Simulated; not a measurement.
# P4Si4Nb4, r2SCAN: a self-consistent calculation at fixed positions

Program: an electronic-structure code (development build), plane waves with its own PAW datasets. The cell is a known structure type with other elements put in, then strained and with its atoms displaced. It was generated, and needn't be a real material.

## Input

Lengths are in Å, energies in eV and positions fractional. Keys for the starting density, mixing and convergence are left out.

```yaml
crystal:
  lattice:
    - [6.50529, -2.2e-05, 5.0e-05]
    - [-1.3e-05, 3.819323, 0.000245]
    - [5.7e-05, 0.000476, 7.430218]
  atoms:
    - { symbol: P, position: [0.137837, 0.220742, 0.553906] }
    - { symbol: P, position: [0.336944, 0.728731, 0.054297] }
    - { symbol: P, position: [0.64735, 0.250767, 0.932099] }
    - { symbol: P, position: [0.863349, 0.787891, 0.444202] }
    - { symbol: Si, position: [0.766125, 0.268937, 0.611026] }
    - { symbol: Si, position: [0.731452, 0.752929, 0.127056] }
    - { symbol: Si, position: [0.26448, 0.242317, 0.872504] }
    - { symbol: Si, position: [0.238052, 0.751159, 0.359171] }
    - { symbol: Nb, position: [0.029923, 0.268004, 0.17715] }
    - { symbol: Nb, position: [0.483129, 0.743105, 0.685742] }
    - { symbol: Nb, position: [0.529274, 0.267633, 0.335506] }
    - { symbol: Nb, position: [0.992122, 0.719614, 0.827795] }
kpoints:
  mp_grid: { grid: [3, 5, 3], shift: [0.0, 0.5, 0.0] }
magnetization:
  spin_polarized: false
scf:
  occupations: { method: fermi_dirac }
  lower_state_search: "off"
hamiltonian:
  pseudopotentials: { kind: paw }
  xc: r2scan
total_charge: 2
basis:
  ecutwfc: 500
```

## Result

- Free energy: -23873.9601 eV per cell, -1989.4967 eV per atom (its zero depends on the PAW datasets)
- Energy extrapolated to zero smearing: -23873.8437 eV per cell
- Valence electrons: 86
- k-points at the start of the run: 23
- Spin: not polarised

Electrons near each atom are the smooth valence density's integral over a sphere (radii in Å: P 1.39, Si 1.40, Nb 1.40). The spheres may overlap, only waves up to 11 Å⁻¹ are summed, and the values aren't ionic charges.

| Atom | Electrons |
|---|---|
| P 1 | 4.63 |
| P 2 | 4.72 |
| P 3 | 4.57 |
| P 4 | 4.70 |
| Si 5 | 3.76 |
| Si 6 | 3.51 |
| Si 7 | 3.75 |
| Si 8 | 3.68 |
| Nb 9 | 11.16 |
| Nb 10 | 11.11 |
| Nb 11 | 11.14 |
| Nb 12 | 11.14 |

Long-wave Fourier components of the smooth valence density, as its integral over the cell times exp(-iG·r), in electrons:

| h k l | d, Å | Re | Im |
|---|---|---|---|
| 0 0 1 | 7.430 | -0.06 | 0.40 |
| 1 0 0 | 6.505 | 0.66 | -0.94 |
| 1 0 1 | 4.894 | 9.69 | -2.60 |
| 1 0 -1 | 4.894 | 9.44 | -0.79 |
| 0 1 0 | 3.819 | -3.29 | -0.12 |
| 0 0 2 | 3.715 | -11.9 | 1.99 |
| 0 1 1 | 3.397 | -21.2 | 1.23 |
| 0 1 -1 | 3.397 | 18.2 | 1.49 |
| 1 -1 0 | 3.294 | -1.19 | 0.04 |
| 1 1 0 | 3.294 | 0.32 | 0.09 |
| 2 0 0 | 3.253 | 20.8 | -3.29 |
| 1 0 2 | 3.226 | -1.76 | -0.16 |
| 1 0 -2 | 3.226 | 2.58 | 1.68 |
| 1 1 1 | 3.011 | -0.81 | -0.67 |

This state isn't known to be the ground state.
